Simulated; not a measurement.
# Ru2Te4, PBE with spin-orbit coupling: a self-consistent calculation at fixed positions

Program: an electronic-structure code (development build), plane waves with its own PAW datasets. The cell matches entry 1528256 of the Crystallography Open Database, at 0.994 times its volume per atom.

## Input

Lengths are in Å, energies in eV and positions fractional. Keys for the starting density, mixing and convergence are left out.

```yaml
crystal:
  lattice:
    - [5.280013, 0.0, 0.0]
    - [0.0, 6.390398, 0.0]
    - [0.0, 0.0, 4.003091]
  atoms:
    - { symbol: Ru, position: [0.0, 0.0, 0.0] }
    - { symbol: Ru, position: [0.5, 0.5, 0.5] }
    - { symbol: Te, position: [0.2181, 0.3676, 0.0] }
    - { symbol: Te, position: [0.7819, 0.6324, 0.0] }
    - { symbol: Te, position: [0.7181, 0.1324, 0.5] }
    - { symbol: Te, position: [0.2819, 0.8676, 0.5] }
kpoints:
  mp_grid: { grid: [4, 3, 5], shift: [0.0, 0.5, 0.5] }
magnetization:
  noncollinear: true
  spin_orbit: true
scf:
  occupations: { method: cold, width: 0.0109 }
hamiltonian:
  pseudopotentials: { kind: paw_fr }
  xc: pbe
basis:
  ecutwfc: 420
```

## Result

- Free energy: -39692.9809 eV per cell, -6615.4968 eV per atom (its zero depends on the PAW datasets)
- Energy extrapolated to zero smearing: -39692.9809 eV per cell
- Valence electrons: 96
- k-points at the start of the run: 18
- Spin: spinor wavefunctions, with every site's spin moment under 0.01 μB

Electrons near each atom are the smooth valence density's integral over a sphere (radii in Å: Ru 1.40, Te 1.40). The spheres may overlap, only waves up to 11 Å⁻¹ are summed, and the values aren't ionic charges.

| Atom | Electrons |
|---|---|
| Ru 1 | 15.38 |
| Ru 2 | 15.38 |
| Te 3 | 14.22 |
| Te 4 | 14.22 |
| Te 5 | 14.22 |
| Te 6 | 14.22 |

Long-wave Fourier components of the smooth valence density, as its integral over the cell times exp(-iG·r), in electrons:

| h k l | d, Å | Re | Im |
|---|---|---|---|
| 1 1 0 | 4.070 | 17.9 | 0.00 |
| 1 -1 0 | 4.070 | 17.9 | 0.00 |
| 0 1 1 | 3.392 | -6.30 | 0.00 |
| 0 1 -1 | 3.392 | -6.30 | 0.00 |
| 0 2 0 | 3.195 | 16.9 | 0.00 |
| 1 0 1 | 3.190 | 28.3 | 0.00 |
| 1 0 -1 | 3.190 | 28.3 | 0.00 |
| 1 1 1 | 2.854 | -25.9 | 0.00 |
| 1 1 -1 | 2.854 | -25.9 | 0.00 |
| 1 -1 1 | 2.854 | 25.9 | 0.00 |
| 1 -1 -1 | 2.854 | 25.9 | 0.00 |
| 1 2 0 | 2.734 | 33.5 | 0.00 |
| 1 -2 0 | 2.734 | -33.5 | 0.00 |
| 2 0 0 | 2.640 | -13.7 | 0.00 |

This state isn't known to be the ground state.
